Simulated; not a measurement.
# SnBr6Cs2, PBE: a self-consistent calculation at fixed positions

Program: an electronic-structure code (development build), plane waves with its own PAW datasets. The cell is a known structure type with other elements put in, then strained and with its atoms displaced. It was generated, and needn't be a real material.

## Input

Lengths are in Å, energies in eV and positions fractional. Keys for the starting density, mixing and convergence are left out.

```yaml
crystal:
  lattice:
    - [-0.046147, 5.401871, 5.387825]
    - [5.3244, -0.018056, 5.359733]
    - [5.328381, 5.37776, -0.022037]
  atoms:
    - { symbol: Sn, position: [0.004857, 0.98513, 0.004268] }
    - { symbol: Br, position: [0.761585, 0.243465, 0.241576] }
    - { symbol: Br, position: [0.243315, 0.761595, 0.239148] }
    - { symbol: Br, position: [0.249767, 0.7646, 0.752306] }
    - { symbol: Br, position: [0.760571, 0.247635, 0.744618] }
    - { symbol: Br, position: [0.236362, 0.250014, 0.748478] }
    - { symbol: Br, position: [0.747433, 0.776921, 0.236862] }
    - { symbol: Cs, position: [0.246667, 0.248711, 0.249059] }
    - { symbol: Cs, position: [0.744969, 0.741307, 0.750842] }
kpoints:
  mp_grid: { grid: [3, 3, 3], shift: [0.0, 0.0, 0.5] }
magnetization:
  spin_polarized: false
scf:
  occupations: { method: fermi_dirac }
  lower_state_search: "off"
hamiltonian:
  pseudopotentials: { kind: paw }
  xc: pbe
basis:
  ecutwfc: 420
```

## Result

- Free energy: -34075.8327 eV per cell, -3786.2036 eV per atom (its zero depends on the PAW datasets)
- Energy extrapolated to zero smearing: -34075.8326 eV per cell
- Valence electrons: 74
- k-points at the start of the run: 14
- Spin: not polarised

Electrons near each atom are the smooth valence density's integral over a sphere (radii in Å: Sn 1.40, Br 1.40, Cs 1.40). The spheres may overlap, only waves up to 11 Å⁻¹ are summed, and the values aren't ionic charges.

| Atom | Electrons |
|---|---|
| Sn 1 | 12.22 |
| Br 2 | 6.08 |
| Br 3 | 6.11 |
| Br 4 | 6.11 |
| Br 5 | 6.07 |
| Br 6 | 6.08 |
| Br 7 | 6.12 |
| Cs 8 | 6.69 |
| Cs 9 | 6.69 |

Long-wave Fourier components of the smooth valence density, as its integral over the cell times exp(-iG·r), in electrons:

| h k l | d, Å | Re | Im |
|---|---|---|---|
| 1 0 0 | 6.247 | 13.3 | -0.33 |
| 0 0 1 | 6.210 | 12.9 | -0.21 |
| 0 1 0 | 6.204 | 13.7 | 0.83 |
| 1 1 1 | 6.176 | 14.1 | 0.38 |
| 1 0 1 | 5.399 | 9.68 | -0.54 |
| 1 1 0 | 5.385 | 9.79 | -0.72 |
| 0 1 1 | 5.349 | 9.73 | 0.26 |
| 1 -1 0 | 3.815 | 10.0 | -0.20 |
| 2 1 1 | 3.814 | 10.1 | -0.32 |
| 1 0 -1 | 3.813 | 10.1 | 0.09 |
| 0 1 -1 | 3.810 | 10.1 | 2.79 |
| 1 1 2 | 3.785 | 10.0 | 0.75 |
| 1 2 1 | 3.777 | 10.1 | 2.97 |
| 2 0 1 | 3.263 | 8.25 | -0.75 |

This state isn't known to be the ground state.
